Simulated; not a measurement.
# Ni2O2, PBEsol +U: a self-consistent calculation at fixed positions

Program: an electronic-structure code (development build), plane waves with its own PAW datasets. The cell is a known structure type with other elements put in, at an estimated volume. It was generated, and needn't be a real material.

## Input

Lengths are in Å, energies in eV and positions fractional. Keys for the starting density, mixing and convergence are left out.

```yaml
crystal:
  lattice:
    - [4.22146227, 2.11073114, 2.11073114]
    - [2.11073114, 4.22146227, 2.11073114]
    - [2.11073114, 2.11073114, 4.22146227]
  atoms:
    - { symbol: Ni, position: [0.0, 0.0, 0.0], spin: 2.0 }
    - { symbol: Ni, position: [0.5, 0.5, 0.5], spin: -2.0 }
    - { symbol: O, position: [0.25, 0.25, 0.25] }
    - { symbol: O, position: [0.75, 0.75, 0.75] }
kpoints:
  mp_grid: { grid: [7, 7, 7], shift: [0.5, 0.5, 0.5] }
magnetization:
  spin_polarized: true
scf:
  occupations: { method: fermi_dirac }
hamiltonian:
  pseudopotentials: { kind: paw }
  xc: pbesol
  hubbard:
    projectors: all-electron-ortho-atomic
    sites: [{ species: Ni, l: d, u_eff: 4.59 }]
basis:
  ecutwfc: 420
```

## Result

- Free energy: -12727.0568 eV per cell, -3181.7642 eV per atom (its zero depends on the PAW datasets)
- Energy extrapolated to zero smearing: -12727.0568 eV per cell
- Valence electrons: 48
- k-points at the start of the run: 44
- Spin: collinear
- Total spin moment of the cell: about 0.0 μB

Electrons near each atom are the smooth valence density's integral over a sphere (radii in Å: Ni 1.38, O 0.95). The spheres may overlap, only waves up to 11 Å⁻¹ are summed, and the values aren't ionic charges. The spin moments are the program's own, from other spheres that don't overlap.

| Atom | Electrons | Spin moment, μB |
|---|---|---|
| Ni 1 | 17.52 | 1.61 |
| Ni 2 | 17.52 | -1.61 |
| O 3 | 5.66 | 0.00 |
| O 4 | 5.66 | 0.00 |

Long-wave Fourier components of the smooth valence density, as its integral over the cell times exp(-iG·r), in electrons:

| h k l | d, Å | Re | Im |
|---|---|---|---|
| 2 2 2 | 2.437 | 16.6 | 0.00 |
| 1 0 1 | 2.437 | 16.6 | 0.00 |
| 0 1 1 | 2.437 | 16.6 | 0.00 |
| 1 1 0 | 2.437 | 16.6 | 0.00 |
| 1 1 2 | 2.111 | 28.2 | 0.00 |
| 2 1 1 | 2.111 | 28.2 | 0.00 |
| 1 2 1 | 2.111 | 28.2 | 0.00 |
| 3 2 3 | 1.492 | 19.1 | 0.00 |
| 3 3 2 | 1.492 | 19.1 | 0.00 |
| 2 3 3 | 1.492 | 19.1 | 0.00 |
| 0 1 -1 | 1.492 | 19.1 | 0.00 |
| 1 0 -1 | 1.492 | 19.1 | 0.00 |
| 1 -1 0 | 1.492 | 19.1 | 0.00 |
| 3 3 4 | 1.273 | 10.2 | 0.00 |

This state isn't known to be the ground state.
